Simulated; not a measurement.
# SbO6EuBa2, PBE +U: a self-consistent calculation at fixed positions

Program: an electronic-structure code (development build), plane waves with its own PAW datasets. The cell is strained, with displaced atoms. It was generated, and needn't be a real material.

## Input

Lengths are in Å, energies in eV and positions fractional. Keys for the starting density, mixing and convergence are left out.

```yaml
crystal:
  lattice:
    - [0.037627, 4.320247, 4.269559]
    - [4.223638, 0.063497, 4.243689]
    - [4.211031, 4.28177, 0.076104]
  atoms:
    - { symbol: Sb, position: [0.020059, 0.002286, 0.979] }
    - { symbol: O, position: [0.795197, 0.224115, 0.22824] }
    - { symbol: O, position: [0.244573, 0.759459, 0.207702] }
    - { symbol: O, position: [0.232908, 0.772517, 0.792444] }
    - { symbol: O, position: [0.77434, 0.214001, 0.810898] }
    - { symbol: O, position: [0.233546, 0.252134, 0.796389] }
    - { symbol: O, position: [0.753666, 0.774146, 0.237458] }
    - { symbol: Eu, position: [0.507616, 0.513168, 0.505653] }
    - { symbol: Ba, position: [0.259178, 0.268042, 0.21345] }
    - { symbol: Ba, position: [0.692081, 0.765385, 0.796135] }
kpoints:
  mp_grid: { grid: [4, 4, 4], shift: [0.5, 0.5, 0.0] }
magnetization:
  spin_polarized: true
scf:
  occupations: { method: fermi_dirac, width: 0.0643 }
hamiltonian:
  pseudopotentials: { kind: paw }
  xc: pbe
  hubbard:
    projectors: all-electron-ortho-atomic
    sites:
      - { species: Eu, l: f, u_eff: 6.34 }
      - { species: O, l: p, u_eff: 4.81 }
total_charge: 1
basis:
  ecutwfc: 420
```

## Result

- Free energy: -30561.3839 eV per cell, -3056.1384 eV per atom (its zero depends on the PAW datasets)
- Energy extrapolated to zero smearing: -30561.3838 eV per cell
- Valence electrons: 87
- k-points at the start of the run: 32
- Spin: collinear
- Total spin moment of the cell: about 5.0 μB

Electrons near each atom are the smooth valence density's integral over a sphere (radii in Å: Sb 1.40, O 0.95, Eu 1.40, Ba 1.40). The spheres may overlap, only waves up to 11 Å⁻¹ are summed, and the values aren't ionic charges. The spin moments are the program's own, from other spheres that don't overlap.

| Atom | Electrons | Spin moment, μB |
|---|---|---|
| Sb 1 | 14.71 | 0.00 |
| O 2 | 5.55 | -0.73 |
| O 3 | 5.80 | -0.01 |
| O 4 | 5.94 | -0.01 |
| O 5 | 5.88 | -0.01 |
| O 6 | 5.78 | -0.08 |
| O 7 | 5.76 | -0.07 |
| Eu 8 | 14.69 | 5.78 |
| Ba 9 | 7.33 | 0.00 |
| Ba 10 | 7.35 | 0.00 |

Long-wave Fourier components of the smooth valence density, as its integral over the cell times exp(-iG·r), in electrons:

| h k l | d, Å | Re | Im |
|---|---|---|---|
| 1 1 1 | 4.950 | 2.39 | 2.00 |
| 1 0 0 | 4.892 | -0.28 | -1.67 |
| 0 1 0 | 4.853 | 2.47 | 1.33 |
| 0 0 1 | 4.833 | 9.49 | 1.52 |
| 1 0 1 | 4.268 | 23.1 | -3.49 |
| 1 1 0 | 4.217 | 22.5 | -3.71 |
| 0 1 1 | 4.198 | 23.4 | 0.12 |
| 2 1 1 | 3.037 | 15.9 | -2.34 |
| 1 1 2 | 3.002 | 17.4 | -0.63 |
| 1 2 1 | 2.993 | 16.3 | 0.67 |
| 1 -1 0 | 2.985 | 16.3 | 4.22 |
| 0 1 -1 | 2.965 | 16.3 | -2.89 |
| 1 0 -1 | 2.958 | 15.4 | -2.41 |
| 2 1 2 | 2.591 | -5.22 | 2.98 |

This state isn't known to be the ground state.
